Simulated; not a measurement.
# B2Au, PBE: a self-consistent calculation at fixed positions

Program: an electronic-structure code (development build), plane waves with its own PAW datasets. The cell is strained, with displaced atoms. It was generated, and needn't be a real material.

## Input

Lengths are in Å, energies in eV and positions fractional. Keys for the starting density, mixing and convergence are left out.

```yaml
crystal:
  lattice:
    - [3.156457, 0.007552, -0.004685]
    - [-1.571688, 2.725426, -0.007358]
    - [-0.005252, -0.012556, 3.540277]
  atoms:
    - { symbol: B, position: [0.317905, 0.656759, 0.488111] }
    - { symbol: B, position: [0.69859, 0.350207, 0.507382] }
    - { symbol: Au, position: [0.031741, 0.994769, 0.008124] }
kpoints:
  mp_grid: { grid: [7, 7, 5], shift: [0.5, 0.0, 0.5] }
magnetization:
  spin_polarized: false
scf:
  occupations: { method: fermi_dirac, width: 0.0478 }
  lower_state_search: "off"
hamiltonian:
  pseudopotentials: { kind: paw }
  xc: pbe
basis:
  ecutwfc: 420
```

## Result

- Free energy: -13458.6359 eV per cell, -4486.2120 eV per atom (its zero depends on the PAW datasets)
- Energy extrapolated to zero smearing: -13458.6307 eV per cell
- Valence electrons: 25
- k-points at the start of the run: 123
- Spin: not polarised

Electrons near each atom are the smooth valence density's integral over a sphere (radii in Å: B 1.15, Au 1.40). The spheres may overlap, only waves up to 11 Å⁻¹ are summed, and the values aren't ionic charges.

| Atom | Electrons |
|---|---|
| B 1 | 3.09 |
| B 2 | 3.07 |
| Au 3 | 17.98 |

Long-wave Fourier components of the smooth valence density, as its integral over the cell times exp(-iG·r), in electrons:

| h k l | d, Å | Re | Im |
|---|---|---|---|
| 0 0 1 | 3.540 | 9.76 | -0.72 |
| 1 0 0 | 2.738 | 9.72 | -2.09 |
| 0 1 0 | 2.729 | 9.34 | 0.39 |
| 1 -1 0 | 2.727 | 9.09 | -2.43 |
| 1 0 -1 | 2.172 | 8.46 | -1.23 |
| 0 1 -1 | 2.169 | 8.76 | 0.66 |
| 1 -1 1 | 2.161 | 8.50 | -2.27 |
| 1 0 1 | 2.159 | 8.09 | -2.01 |
| 1 -1 -1 | 2.159 | 8.56 | -1.49 |
| 0 1 1 | 2.154 | 8.81 | -0.15 |
| 0 0 2 | 1.770 | 6.36 | -0.56 |
| 1 1 0 | 1.580 | 4.26 | -0.72 |
| 2 -1 0 | 1.578 | 3.89 | -1.80 |
| 1 -2 0 | 1.573 | 4.29 | -1.13 |

This state isn't known to be the ground state.
